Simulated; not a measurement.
# SNb, a composed functional: a self-consistent calculation at fixed positions

Program: an electronic-structure code (development build), plane waves with its own PAW datasets. The cell is a known structure type with other elements put in, at an estimated volume. It was generated, and needn't be a real material.

## Input

Lengths are in Å, energies in eV and positions fractional. Keys for the starting density, mixing and convergence are left out.

```yaml
crystal:
  lattice:
    - [0.0, 2.55590984, 2.55590984]
    - [2.55590984, 0.0, 2.55590984]
    - [2.55590984, 2.55590984, 0.0]
  atoms:
    - { symbol: S, position: [0.5, 0.5, 0.5] }
    - { symbol: Nb, position: [0.0, 0.0, 0.0] }
kpoints:
  mp_grid: { grid: [6, 6, 6], shift: [0.0, 0.0, 0.0] }
magnetization:
  spin_polarized: false
scf:
  occupations: { method: fermi_dirac }
  lower_state_search: "off"
hamiltonian:
  pseudopotentials: { kind: paw }
  xc: { exchange: pbe, correlation: none }
basis:
  ecutwfc: 420
```

## Result

- Free energy: -5379.7755 eV per cell, -2689.8877 eV per atom (its zero depends on the PAW datasets)
- Energy extrapolated to zero smearing: -5379.7359 eV per cell
- Valence electrons: 19
- k-points at the start of the run: 16
- Spin: not polarised

Electrons near each atom are the smooth valence density's integral over a sphere (radii in Å: S 1.32, Nb 1.40). The spheres may overlap, only waves up to 11 Å⁻¹ are summed, and the values aren't ionic charges.

| Atom | Electrons |
|---|---|
| S 1 | 5.74 |
| Nb 2 | 11.38 |

Long-wave Fourier components of the smooth valence density, as the integral over the cell of the density times exp(-iG·r), in electrons:

| h k l | d, Å | Re | Im |
|---|---|---|---|
| 0 0 1 | 2.951 | 4.09 | 0.00 |
| 0 1 0 | 2.951 | 4.09 | 0.00 |
| 1 0 0 | 2.951 | 4.09 | 0.00 |
| 1 1 1 | 2.951 | 4.09 | 0.00 |
| 0 1 1 | 2.556 | 7.46 | 0.00 |
| 1 0 1 | 2.556 | 7.46 | 0.00 |
| 1 1 0 | 2.556 | 7.46 | 0.00 |
| 0 1 -1 | 1.807 | 3.47 | 0.00 |
| 1 0 -1 | 1.807 | 3.47 | 0.00 |
| 1 1 2 | 1.807 | 3.47 | 0.00 |
| 1 -1 0 | 1.807 | 3.47 | 0.00 |
| 1 2 1 | 1.807 | 3.47 | 0.00 |
| 2 1 1 | 1.807 | 3.47 | 0.00 |
| 0 1 2 | 1.541 | 1.95 | 0.00 |

This state isn't known to be the ground state.
